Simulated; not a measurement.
# In4S4, PBE: a self-consistent calculation at fixed positions

Program: an electronic-structure code (development build), plane waves with its own PAW datasets. The cell matches entry 8100808 of the Crystallography Open Database, at 0.990 times its volume per atom.

## Input

Lengths are in Å, energies in eV and positions fractional. Keys for the starting density, mixing and convergence are left out.

```yaml
crystal:
  lattice:
    - [3.850158, 0.0, 0.0]
    - [0.0, 10.731008, 0.0]
    - [-0.059013, 0.0, 3.842135]
  atoms:
    - { symbol: In, position: [0.055, 0.1191, 0.962] }
    - { symbol: In, position: [0.445, 0.6191, 0.538] }
    - { symbol: In, position: [0.945, 0.8809, 0.038] }
    - { symbol: In, position: [0.555, 0.3809, 0.462] }
    - { symbol: S, position: [0.019, 0.359, 0.999] }
    - { symbol: S, position: [0.481, 0.859, 0.501] }
    - { symbol: S, position: [0.981, 0.641, 0.001] }
    - { symbol: S, position: [0.519, 0.141, 0.499] }
kpoints:
  mp_grid: { grid: [5, 2, 5], shift: [0.0, 0.0, 0.0] }
magnetization:
  spin_polarized: false
scf:
  occupations: { method: fermi_dirac }
  lower_state_search: "off"
hamiltonian:
  pseudopotentials: { kind: paw }
  xc: pbe
basis:
  ecutwfc: 420
```

## Result

- Free energy: -26002.4302 eV per cell, -3250.3038 eV per atom (its zero depends on the PAW datasets)
- Energy extrapolated to zero smearing: -26002.4141 eV per cell
- Valence electrons: 76
- k-points at the start of the run: 26
- Spin: not polarised

Electrons near each atom are the smooth valence density's integral over a sphere (radii in Å: In 1.40, S 1.32). The spheres may overlap, only waves up to 11 Å⁻¹ are summed, and the values aren't ionic charges.

| Atom | Electrons |
|---|---|
| In 1 | 11.54 |
| In 2 | 11.54 |
| In 3 | 11.54 |
| In 4 | 11.54 |
| S 5 | 5.39 |
| S 6 | 5.39 |
| S 7 | 5.39 |
| S 8 | 5.39 |

Long-wave Fourier components of the smooth valence density, as its integral over the cell times exp(-iG·r), in electrons:

| h k l | d, Å | Re | Im |
|---|---|---|---|
| 0 2 0 | 5.365 | -0.49 | 0.00 |
| 1 1 0 | 3.624 | 15.4 | 0.00 |
| 1 -1 0 | 3.624 | 15.4 | 0.00 |
| 0 1 1 | 3.617 | 16.1 | 0.00 |
| 0 1 -1 | 3.617 | 16.1 | 0.00 |
| 1 2 0 | 3.128 | -9.21 | 0.00 |
| 1 -2 0 | 3.128 | 9.21 | 0.00 |
| 0 2 1 | 3.124 | 7.28 | 0.00 |
| 0 2 -1 | 3.124 | -7.28 | 0.00 |
| 1 0 -1 | 2.741 | 32.2 | 0.00 |
| 1 0 1 | 2.699 | 35.9 | 0.00 |
| 0 4 0 | 2.683 | -34.4 | 0.00 |
| 1 1 -1 | 2.655 | -10.9 | 0.00 |
| 1 -1 -1 | 2.655 | 10.9 | 0.00 |

This state isn't known to be the ground state.
